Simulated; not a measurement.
# B5H9, r2SCAN: a self-consistent calculation at fixed positions

Program: an electronic-structure code (development build), plane waves with its own PAW datasets. The cell is a crystal's, with a point defect. It was generated, and needn't be a real material.

## Input

Lengths are in Å, energies in eV and positions fractional. Keys for the starting density, mixing and convergence are left out.

```yaml
crystal:
  lattice:
    - [-0.064189, 0.008649, 5.451084]
    - [3.697554, -3.70387, 2.677073]
    - [3.768794, 3.710921, -2.762499]
  atoms:
    - { symbol: B, position: [0.200989, 0.998129, 0.996214] }
    - { symbol: H, position: [0.096366, 0.328222, 0.326629] }
    - { symbol: H, position: [0.420727, 0.673352, 0.327098] }
    - { symbol: H, position: [0.095958, 0.672701, 0.673906] }
    - { symbol: H, position: [0.762295, 0.330684, 0.671781] }
    - { symbol: H, position: [0.428572, 0.996931, 0.002561] }
    - { symbol: B, position: [0.997974, 0.173628, 0.168481] }
    - { symbol: H, position: [0.170703, 0.825887, 0.173653] }
    - { symbol: B, position: [0.006639, 0.82146, 0.824928] }
    - { symbol: B, position: [0.826559, 0.176174, 0.822797] }
    - { symbol: H, position: [0.974911, 0.000643, 0.271764] }
    - { symbol: H, position: [0.971306, 0.724528, 0.998763] }
    - { symbol: B, position: [0.697899, 0.002086, 0.727759] }
    - { symbol: H, position: [0.697611, 0.26891, 0.000351] }
kpoints:
  mp_grid: { grid: [4, 4, 4], shift: [0.0, 0.0, 0.0] }
magnetization:
  spin_polarized: false
scf:
  occupations: { method: fermi_dirac }
  lower_state_search: "off"
hamiltonian:
  pseudopotentials: { kind: paw }
  xc: r2scan
basis:
  ecutwfc: 500
```

## Result

- Free energy: -915.2948 eV per cell, -65.3782 eV per atom (its zero depends on the PAW datasets)
- Energy extrapolated to zero smearing: -915.2890 eV per cell
- Valence electrons: 24
- k-points at the start of the run: 36
- Spin: not polarised

Electrons near each atom are the smooth valence density's integral over a sphere (radii in Å: B 1.15, H 0.66). The spheres may overlap, only waves up to 11 Å⁻¹ are summed, and the values aren't ionic charges.

| Atom | Electrons |
|---|---|
| B 1 | 3.35 |
| H 2 | 0.72 |
| H 3 | 0.57 |
| H 4 | 0.71 |
| H 5 | 0.70 |
| H 6 | 0.76 |
| B 7 | 3.37 |
| H 8 | 0.56 |
| B 9 | 3.84 |
| B 10 | 3.93 |
| H 11 | 0.69 |
| H 12 | 0.61 |
| B 13 | 3.30 |
| H 14 | 0.71 |

Long-wave Fourier components of the smooth valence density, as its integral over the cell times exp(-iG·r), in electrons:

| h k l | d, Å | Re | Im |
|---|---|---|---|
| 0 0 1 | 5.269 | 6.30 | 2.69 |
| 0 1 0 | 5.259 | 7.83 | -1.27 |
| 1 0 -1 | 4.451 | 7.63 | -1.01 |
| 1 0 0 | 4.400 | 6.82 | 1.14 |
| 1 1 -1 | 4.386 | 8.35 | -2.14 |
| 1 1 0 | 4.354 | 6.24 | 0.06 |
| 0 1 1 | 3.732 | 3.10 | 0.99 |
| 0 1 -1 | 3.712 | 4.99 | -1.89 |
| 1 -1 -1 | 2.871 | -1.74 | -0.03 |
| 1 0 -2 | 2.871 | -2.26 | -2.35 |
| 1 -1 0 | 2.853 | -1.35 | 0.27 |
| 1 1 -2 | 2.849 | -1.48 | -2.36 |
| 1 0 1 | 2.830 | -1.89 | -0.48 |
| 1 1 1 | 2.822 | -2.79 | -0.38 |

This state isn't known to be the ground state.
